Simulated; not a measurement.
# Ba2Ge2, PBE: a self-consistent calculation at fixed positions

Program: an electronic-structure code (development build), plane waves with its own PAW datasets. The cell matches entry 2311050 of the Crystallography Open Database, at 0.987 times its volume per atom.

## Input

Lengths are in Å, energies in eV and positions fractional. Keys for the starting density, mixing and convergence are left out.

```yaml
crystal:
  lattice:
    - [5.035261, 0.0, 0.0]
    - [2.517631, -5.945332, 0.0]
    - [0.0, 0.0, -4.28052]
  atoms:
    - { symbol: Ba, position: [0.14, 0.72, 0.75] }
    - { symbol: Ba, position: [0.86, 0.28, 0.25] }
    - { symbol: Ge, position: [0.436, 0.128, 0.75] }
    - { symbol: Ge, position: [0.564, 0.872, 0.25] }
kpoints:
  mp_grid: { grid: [4, 3, 4], shift: [0.5, 0.0, 0.5] }
magnetization:
  spin_polarized: false
scf:
  occupations: { method: fermi_dirac }
  lower_state_search: "off"
hamiltonian:
  pseudopotentials: { kind: paw }
  xc: pbe
basis:
  ecutwfc: 420
```

## Result

- Free energy: -20491.5275 eV per cell, -5122.8819 eV per atom (its zero depends on the PAW datasets)
- Energy extrapolated to zero smearing: -20491.5005 eV per cell
- Valence electrons: 48
- k-points at the start of the run: 12
- Spin: not polarised

Electrons near each atom are the smooth valence density's integral over a sphere (radii in Å: Ba 1.40, Ge 1.40). The spheres may overlap, only waves up to 11 Å⁻¹ are summed, and the values aren't ionic charges.

| Atom | Electrons |
|---|---|
| Ba 1 | 7.38 |
| Ba 2 | 7.38 |
| Ge 3 | 12.93 |
| Ge 4 | 12.93 |

Long-wave Fourier components of the smooth valence density, as its integral over the cell times exp(-iG·r), in electrons:

| h k l | d, Å | Re | Im |
|---|---|---|---|
| 0 1 0 | 5.945 | 14.8 | 0.00 |
| 1 0 0 | 4.637 | -13.9 | 0.00 |
| 1 1 0 | 4.637 | -13.9 | 0.00 |
| 0 1 1 | 3.474 | 6.81 | 0.00 |
| 0 1 -1 | 3.474 | -6.81 | 0.00 |
| 1 0 1 | 3.145 | 13.6 | 0.00 |
| 1 0 -1 | 3.145 | -13.6 | 0.00 |
| 1 1 1 | 3.145 | -13.6 | 0.00 |
| 1 1 -1 | 3.145 | 13.6 | 0.00 |
| 1 -1 0 | 3.114 | -13.4 | 0.00 |
| 1 2 0 | 3.114 | -13.4 | 0.00 |
| 0 2 0 | 2.973 | -7.26 | 0.00 |
| 1 -1 1 | 2.518 | 18.2 | 0.00 |
| 1 -1 -1 | 2.518 | -18.2 | 0.00 |

This state isn't known to be the ground state.
